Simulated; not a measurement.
# HgAs2O6, PBEsol: a self-consistent calculation at fixed positions

Program: an electronic-structure code (development build), plane waves with its own PAW datasets. The cell is strained, with displaced atoms. It was generated, and needn't be a real material.

## Input

Lengths are in Å, energies in eV and positions fractional. Keys for the starting density, mixing and convergence are left out.

```yaml
crystal:
  lattice:
    - [4.867545, -0.050727, -0.012393]
    - [-2.477703, 4.24477, 0.048989]
    - [-0.012738, 0.050789, 5.060462]
  atoms:
    - { symbol: Hg, position: [0.984434, 0.978479, 0.995111] }
    - { symbol: As, position: [0.37055, 0.682185, 0.478527] }
    - { symbol: As, position: [0.641522, 0.314953, 0.523488] }
    - { symbol: O, position: [0.354861, 0.016623, 0.31733] }
    - { symbol: O, position: [0.990481, 0.410365, 0.276085] }
    - { symbol: O, position: [0.621781, 0.62467, 0.286199] }
    - { symbol: O, position: [0.977238, 0.602205, 0.734543] }
    - { symbol: O, position: [0.619502, 0.968754, 0.70582] }
    - { symbol: O, position: [0.388041, 0.388095, 0.693133] }
kpoints:
  mp_grid: { grid: [4, 4, 4], shift: [0.5, 0.5, 0.0] }
magnetization:
  spin_polarized: false
scf:
  occupations: { method: fermi_dirac }
  lower_state_search: "off"
hamiltonian:
  pseudopotentials: { kind: paw }
  xc: pbesol
basis:
  ecutwfc: 420
```

## Result

- Free energy: -26652.2053 eV per cell, -2961.3561 eV per atom (its zero depends on the PAW datasets)
- Energy extrapolated to zero smearing: -26652.2050 eV per cell
- Valence electrons: 86
- k-points at the start of the run: 32
- Spin: not polarised

Electrons near each atom are the smooth valence density's integral over a sphere (radii in Å: Hg 1.40, As 1.40, O 0.95). The spheres may overlap, only waves up to 11 Å⁻¹ are summed, and the values aren't ionic charges.

| Atom | Electrons |
|---|---|
| Hg 1 | 18.41 |
| As 2 | 16.23 |
| As 3 | 16.26 |
| O 4 | 5.78 |
| O 5 | 5.61 |
| O 6 | 5.82 |
| O 7 | 5.63 |
| O 8 | 5.79 |
| O 9 | 5.87 |

Long-wave Fourier components of the smooth valence density, as the integral over the cell of the density times exp(-iG·r), in electrons:

| h k l | d, Å | Re | Im |
|---|---|---|---|
| 0 0 1 | 5.060 | -16.3 | 0.78 |
| 1 -1 0 | 4.254 | 2.02 | -1.41 |
| 0 1 0 | 4.218 | -0.18 | 3.11 |
| 1 0 0 | 4.178 | -4.24 | 2.80 |
| 1 -1 -1 | 3.279 | 20.9 | -0.80 |
| 0 1 1 | 3.272 | 23.3 | 2.81 |
| 1 -1 1 | 3.233 | 22.7 | 0.05 |
| 1 0 1 | 3.231 | 26.3 | 1.35 |
| 1 0 -1 | 3.212 | 32.2 | 1.95 |
| 0 1 -1 | 3.208 | 18.9 | 1.63 |
| 0 0 2 | 2.530 | 7.70 | 0.95 |
| 1 -2 0 | 2.457 | 20.7 | -2.51 |
| 2 -1 0 | 2.433 | 13.3 | -2.26 |
| 1 1 0 | 2.413 | 14.5 | 0.68 |

This state isn't known to be the ground state.
